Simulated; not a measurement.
# Y2C2Nb2, revPBE: a self-consistent calculation at fixed positions

Program: an electronic-structure code (development build), plane waves with its own PAW datasets. The cell is a known structure type with other elements put in, then strained and with its atoms displaced. It was generated, and needn't be a real material.

## Input

Lengths are in Å, energies in eV and positions fractional. Keys for the starting density, mixing and convergence are left out.

```yaml
crystal:
  lattice:
    - [-0.000528, 3.389811, -0.002466]
    - [3.143386, -1.695395, -0.00148]
    - [0.48217, 0.006557, -9.118246]
  atoms:
    - { symbol: "Y", position: [0.14436, 0.297682, 0.861612] }
    - { symbol: "Y", position: [0.858703, 0.709214, 0.133732] }
    - { symbol: C, position: [0.423077, 0.846994, 0.970382] }
    - { symbol: C, position: [0.576214, 0.156364, 0.030838] }
    - { symbol: Nb, position: [0.184235, 0.348403, 0.33013] }
    - { symbol: Nb, position: [0.823573, 0.6545, 0.665345] }
kpoints:
  mp_grid: { grid: [6, 6, 2], shift: [0.0, 0.0, 0.5] }
magnetization:
  spin_polarized: false
scf:
  occupations: { method: methfessel_paxton, width: 0.0184 }
  lower_state_search: "off"
hamiltonian:
  pseudopotentials: { kind: paw }
  xc: revpbe
basis:
  ecutwfc: 420
```

## Result

- Free energy: -17314.1232 eV per cell, -2885.6872 eV per atom (its zero depends on the PAW datasets)
- Energy extrapolated to zero smearing: -17314.1232 eV per cell
- Valence electrons: 56
- k-points at the start of the run: 36
- Spin: not polarised

Electrons near each atom are the smooth valence density's integral over a sphere (radii in Å: Y 1.40, C 1.06, Nb 1.40). The spheres may overlap, only waves up to 11 Å⁻¹ are summed, and the values aren't ionic charges.

| Atom | Electrons |
|---|---|
| Y 1 | 9.86 |
| Y 2 | 9.92 |
| C 3 | 4.98 |
| C 4 | 4.99 |
| Nb 5 | 11.22 |
| Nb 6 | 11.22 |

Long-wave Fourier components of the smooth valence density, as its integral over the cell times exp(-iG·r), in electrons:

| h k l | d, Å | Re | Im |
|---|---|---|---|
| 0 0 1 | 9.118 | 8.71 | -0.01 |
| 0 0 2 | 4.559 | -5.90 | -0.39 |
| 0 1 0 | 3.139 | -8.44 | 0.12 |
| 0 0 3 | 3.039 | 8.73 | 0.13 |
| 0 1 1 | 3.018 | 1.79 | -0.09 |
| 1 -1 0 | 2.983 | 8.56 | -0.09 |
| 1 0 0 | 2.982 | 7.98 | -0.21 |
| 0 1 -1 | 2.920 | 6.85 | 0.02 |
| 1 0 1 | 2.857 | -6.14 | 0.18 |
| 1 -1 -1 | 2.856 | -6.18 | 0.29 |
| 1 -1 1 | 2.815 | -0.37 | -0.11 |
| 1 0 -1 | 2.812 | 1.04 | -0.26 |
| 0 1 2 | 2.652 | 21.4 | 0.28 |
| 1 0 2 | 2.527 | 9.40 | 0.15 |

This state isn't known to be the ground state.
